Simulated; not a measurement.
# PbGe2Ru3, PBE: a self-consistent calculation at fixed positions

Program: an electronic-structure code (development build), plane waves with its own PAW datasets. The cell is a known structure type with other elements put in, then strained and with its atoms displaced. It was generated, and needn't be a real material.

## Input

Lengths are in Å, energies in eV and positions fractional. Keys for the starting density, mixing and convergence are left out.

```yaml
crystal:
  lattice:
    - [5.778395, -0.018404, 0.020631]
    - [-2.905136, 5.277762, 0.097343]
    - [0.011358, 0.068437, 3.270847]
  atoms:
    - { symbol: Pb, position: [0.978485, 0.963667, 0.027623] }
    - { symbol: Ge, position: [0.328534, 0.674668, 0.980947] }
    - { symbol: Ge, position: [0.660168, 0.324379, 0.948424] }
    - { symbol: Ru, position: [0.528951, 0.030712, 0.560632] }
    - { symbol: Ru, position: [0.54732, 0.532954, 0.463179] }
    - { symbol: Ru, position: [0.998688, 0.523417, 0.545] }
kpoints:
  mp_grid: { grid: [4, 4, 6], shift: [0.0, 0.0, 0.0] }
magnetization:
  spin_polarized: false
scf:
  occupations: { method: tetrahedron }
  lower_state_search: "off"
hamiltonian:
  pseudopotentials: { kind: paw }
  xc: pbe
basis:
  ecutwfc: 420
```

## Result

- Free energy: -38128.4791 eV per cell, -6354.7465 eV per atom (its zero depends on the PAW datasets)
- Valence electrons: 90
- k-points at the start of the run: 52
- Spin: not polarised

Electrons near each atom are the smooth valence density's integral over a sphere (radii in Å: Pb 1.40, Ge 1.40, Ru 1.40). The spheres may overlap, only waves up to 11 Å⁻¹ are summed, and the values aren't ionic charges.

| Atom | Electrons |
|---|---|
| Pb 1 | 11.95 |
| Ge 2 | 13.81 |
| Ge 3 | 14.57 |
| Ru 4 | 15.67 |
| Ru 5 | 15.48 |
| Ru 6 | 15.66 |

Long-wave Fourier components of the smooth valence density, as its integral over the cell times exp(-iG·r), in electrons:

| h k l | d, Å | Re | Im |
|---|---|---|---|
| 0 1 0 | 5.265 | -13.5 | 4.58 |
| 1 -1 0 | 5.080 | -15.3 | -4.85 |
| 1 0 0 | 5.052 | -13.8 | 7.42 |
| 0 0 1 | 3.269 | -2.22 | 7.59 |
| 1 -2 0 | 3.009 | 16.4 | -2.02 |
| 1 1 0 | 2.991 | 16.0 | 3.63 |
| 2 -1 0 | 2.889 | 17.3 | 2.03 |
| 0 1 1 | 2.830 | 10.3 | 0.26 |
| 1 0 1 | 2.778 | 4.19 | -6.03 |
| 1 -1 -1 | 2.766 | 3.34 | 13.0 |
| 1 -1 1 | 2.732 | 6.75 | -9.55 |
| 0 1 -1 | 2.727 | 4.55 | 0.56 |
| 1 0 -1 | 2.712 | 6.71 | -1.79 |
| 0 2 0 | 2.632 | 19.0 | -6.36 |

This state isn't known to be the ground state.
